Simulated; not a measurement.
# SrOCN, a composed functional: a self-consistent calculation at fixed positions

Program: an electronic-structure code (development build), plane waves with its own PAW datasets. The cell is a known structure type with other elements put in, at an estimated volume, with no exact symmetry. It was generated, and needn't be a real material.

## Input

Lengths are in Å, energies in eV and positions fractional. Keys for the starting density, mixing and convergence are left out.

```yaml
crystal:
  lattice:
    - [1.30455656, -3.59511647, -0.05500851]
    - [0.02787821, 1.97546601, -3.34304337]
    - [4.84297115, 3.63248565, 0.02832977]
  atoms:
    - { symbol: Sr, position: [0.467174, 0.509956, 0.484231] }
    - { symbol: O, position: [0.952387, 0.095363, 0.768989] }
    - { symbol: C, position: [0.018237, 0.01158, 0.974805] }
    - { symbol: "N", position: [0.019123, 0.86865, 0.224783] }
kpoints:
  mp_grid: { grid: [5, 5, 3], shift: [0.0, 0.0, 0.5] }
magnetization:
  spin_polarized: false
scf:
  occupations: { method: fermi_dirac, width: 0.0124 }
  lower_state_search: "off"
hamiltonian:
  pseudopotentials: { kind: paw }
  xc:
    exchange: { pbe: { weight: 1.0, kappa: 0.522, mu: 0.125 } }
    correlation: lda
basis:
  ecutwfc: 420
```

## Result

- Free energy: -4727.0821 eV per cell, -1181.7705 eV per atom (its zero depends on the PAW datasets)
- Energy extrapolated to zero smearing: -4727.0818 eV per cell
- Valence electrons: 25
- k-points at the start of the run: 38
- Spin: not polarised

Electrons near each atom are the smooth valence density's integral over a sphere (radii in Å: Sr 1.40, O 0.95, C 1.06, N 1.02). The spheres may overlap, only waves up to 11 Å⁻¹ are summed, and the values aren't ionic charges.

| Atom | Electrons |
|---|---|
| Sr 1 | 8.06 |
| O 2 | 6.06 |
| C 3 | 5.03 |
| N 4 | 4.88 |

Long-wave Fourier components of the smooth valence density, as its integral over the cell times exp(-iG·r), in electrons:

| h k l | d, Å | Re | Im |
|---|---|---|---|
| 0 0 1 | 5.671 | -2.92 | 0.59 |
| 0 1 0 | 3.370 | 3.54 | 0.24 |
| 1 0 0 | 3.336 | 5.35 | -0.46 |
| 1 -1 -1 | 3.227 | 4.43 | -2.10 |
| 0 1 1 | 3.196 | 13.2 | 1.79 |
| 1 0 -1 | 3.127 | 9.73 | -0.80 |
| 1 -1 0 | 3.088 | 11.6 | 1.81 |
| 0 0 2 | 2.836 | -1.14 | 1.34 |
| 1 0 1 | 2.676 | 5.05 | 2.20 |
| 0 1 -1 | 2.669 | 1.89 | -2.29 |
| 1 -1 -2 | 2.587 | 2.86 | -1.13 |
| 0 1 2 | 2.426 | -5.64 | 0.21 |
| 1 -1 1 | 2.385 | -6.20 | -0.27 |
| 1 0 -2 | 2.378 | -7.66 | -1.50 |

This state isn't known to be the ground state.
